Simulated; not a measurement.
# H2Fe2O7, PBE: a self-consistent calculation at fixed positions

Program: an electronic-structure code (development build), plane waves with its own PAW datasets. The cell is a crystal's, with a point defect. It was generated, and needn't be a real material.

## Input

Lengths are in Å, energies in eV and positions fractional. Keys for the starting density, mixing and convergence are left out.

```yaml
crystal:
  lattice:
    - [4.516742, 0.082321, -0.068919]
    - [0.099069, 5.480792, -0.04413]
    - [-0.078632, -0.038449, 4.739315]
  atoms:
    - { symbol: H, position: [0.019803, 0.178137, 0.261732] }
    - { symbol: H, position: [0.965849, 0.79195, 0.795777] }
    - { symbol: Fe, position: [0.503135, 0.327006, 0.740033] }
    - { symbol: Fe, position: [0.516296, 0.632724, 0.274947] }
    - { symbol: O, position: [0.213547, 0.107414, 0.604274] }
    - { symbol: O, position: [0.797446, 0.120615, 0.951938] }
    - { symbol: O, position: [0.767973, 0.887827, 0.457147] }
    - { symbol: O, position: [0.263896, 0.378296, 0.099181] }
    - { symbol: O, position: [0.750369, 0.381582, 0.389917] }
    - { symbol: O, position: [0.715684, 0.615405, 0.879396] }
    - { symbol: O, position: [0.244682, 0.653304, 0.60525] }
kpoints:
  mp_grid: { grid: [4, 4, 4], shift: [0.0, 0.0, 0.5] }
magnetization:
  spin_polarized: false
scf:
  occupations: { method: fermi_dirac }
  lower_state_search: "off"
hamiltonian:
  pseudopotentials: { kind: paw }
  xc: pbe
basis:
  ecutwfc: 420
```

## Result

- Free energy: -12944.6173 eV per cell, -1176.7834 eV per atom (its zero depends on the PAW datasets)
- Energy extrapolated to zero smearing: -12944.4120 eV per cell
- Valence electrons: 76
- k-points at the start of the run: 32
- Spin: not polarised

Electrons near each atom are the smooth valence density's integral over a sphere (radii in Å: H 0.66, Fe 1.40, O 0.95). The spheres may overlap, only waves up to 11 Å⁻¹ are summed, and the values aren't ionic charges.

| Atom | Electrons |
|---|---|
| H 1 | 0.34 |
| H 2 | 0.36 |
| Fe 3 | 15.98 |
| Fe 4 | 16.08 |
| O 5 | 5.31 |
| O 6 | 5.29 |
| O 7 | 5.29 |
| O 8 | 5.41 |
| O 9 | 5.46 |
| O 10 | 5.42 |
| O 11 | 5.36 |

Long-wave Fourier components of the smooth valence density, as its integral over the cell times exp(-iG·r), in electrons:

| h k l | d, Å | Re | Im |
|---|---|---|---|
| 0 1 0 | 5.478 | -18.3 | -5.03 |
| 0 0 1 | 4.737 | -7.19 | 3.98 |
| 1 0 0 | 4.513 | -23.3 | 6.74 |
| 0 1 -1 | 3.611 | -15.8 | -10.3 |
| 0 1 1 | 3.556 | 11.6 | -0.53 |
| 1 1 0 | 3.546 | 14.2 | 1.84 |
| 1 -1 0 | 3.423 | 20.1 | 1.24 |
| 1 0 -1 | 3.320 | -2.01 | 2.52 |
| 1 0 1 | 3.217 | 4.89 | 3.10 |
| 1 1 -1 | 2.887 | 12.7 | 3.21 |
| 1 -1 -1 | 2.793 | -17.3 | 5.70 |
| 1 1 1 | 2.793 | -17.8 | 2.68 |
| 1 -1 1 | 2.756 | 19.5 | 0.68 |
| 0 2 0 | 2.739 | -6.22 | -5.75 |

This state isn't known to be the ground state.
